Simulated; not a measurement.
# B3Ti, PBE: a self-consistent calculation at fixed positions

Program: an electronic-structure code (development build), plane waves with its own PAW datasets. The cell is a known structure type with other elements put in, then strained and with its atoms displaced. It was generated, and needn't be a real material.

## Input

Lengths are in Å, energies in eV and positions fractional. Keys for the starting density, mixing and convergence are left out.

```yaml
crystal:
  lattice:
    - [3.300596, 0.107777, 0.065915]
    - [0.107777, 3.273286, -0.105848]
    - [0.065915, -0.105848, 3.162379]
  atoms:
    - { symbol: B, position: [0.991797, 0.505292, 0.5335] }
    - { symbol: B, position: [0.520948, 0.976143, 0.509626] }
    - { symbol: B, position: [0.480734, 0.49501, 0.998366] }
    - { symbol: Ti, position: [0.00151, 0.985456, 0.957601] }
kpoints:
  mp_grid: { grid: [6, 6, 6], shift: [0.0, 0.5, 0.5] }
magnetization:
  spin_polarized: false
scf:
  occupations: { method: fermi_dirac }
  lower_state_search: "off"
hamiltonian:
  pseudopotentials: { kind: paw }
  xc: pbe
basis:
  ecutwfc: 420
```

## Result

- Free energy: -2965.9340 eV per cell, -741.4835 eV per atom (its zero depends on the PAW datasets)
- Energy extrapolated to zero smearing: -2965.9144 eV per cell
- Valence electrons: 21
- k-points at the start of the run: 108
- Spin: not polarised

Electrons near each atom are the smooth valence density's integral over a sphere (radii in Å: B 1.15, Ti 1.40). The spheres may overlap, only waves up to 11 Å⁻¹ are summed, and the values aren't ionic charges.

| Atom | Electrons |
|---|---|
| B 1 | 2.87 |
| B 2 | 2.82 |
| B 3 | 2.77 |
| Ti 4 | 11.96 |

Long-wave Fourier components of the smooth valence density, as its integral over the cell times exp(-iG·r), in electrons:

| h k l | d, Å | Re | Im |
|---|---|---|---|
| 1 0 0 | 3.293 | 6.46 | 0.01 |
| 0 1 0 | 3.262 | 6.35 | 0.97 |
| 0 0 1 | 3.155 | 6.01 | 2.49 |
| 1 1 0 | 2.400 | 5.11 | 0.62 |
| 0 1 -1 | 2.349 | 4.97 | -1.08 |
| 1 0 1 | 2.330 | 4.81 | 1.37 |
| 1 -1 0 | 2.243 | 4.80 | -0.36 |
| 1 0 -1 | 2.230 | 4.61 | -1.85 |
| 0 1 1 | 2.195 | 4.33 | 1.64 |
| 1 1 -1 | 1.927 | 5.68 | -0.62 |
| 1 -1 1 | 1.898 | 5.45 | 0.57 |
| 1 1 1 | 1.894 | 5.21 | 1.43 |
| 1 -1 -1 | 1.765 | 4.30 | -1.30 |
| 2 0 0 | 1.646 | 3.90 | -0.03 |

This state isn't known to be the ground state.
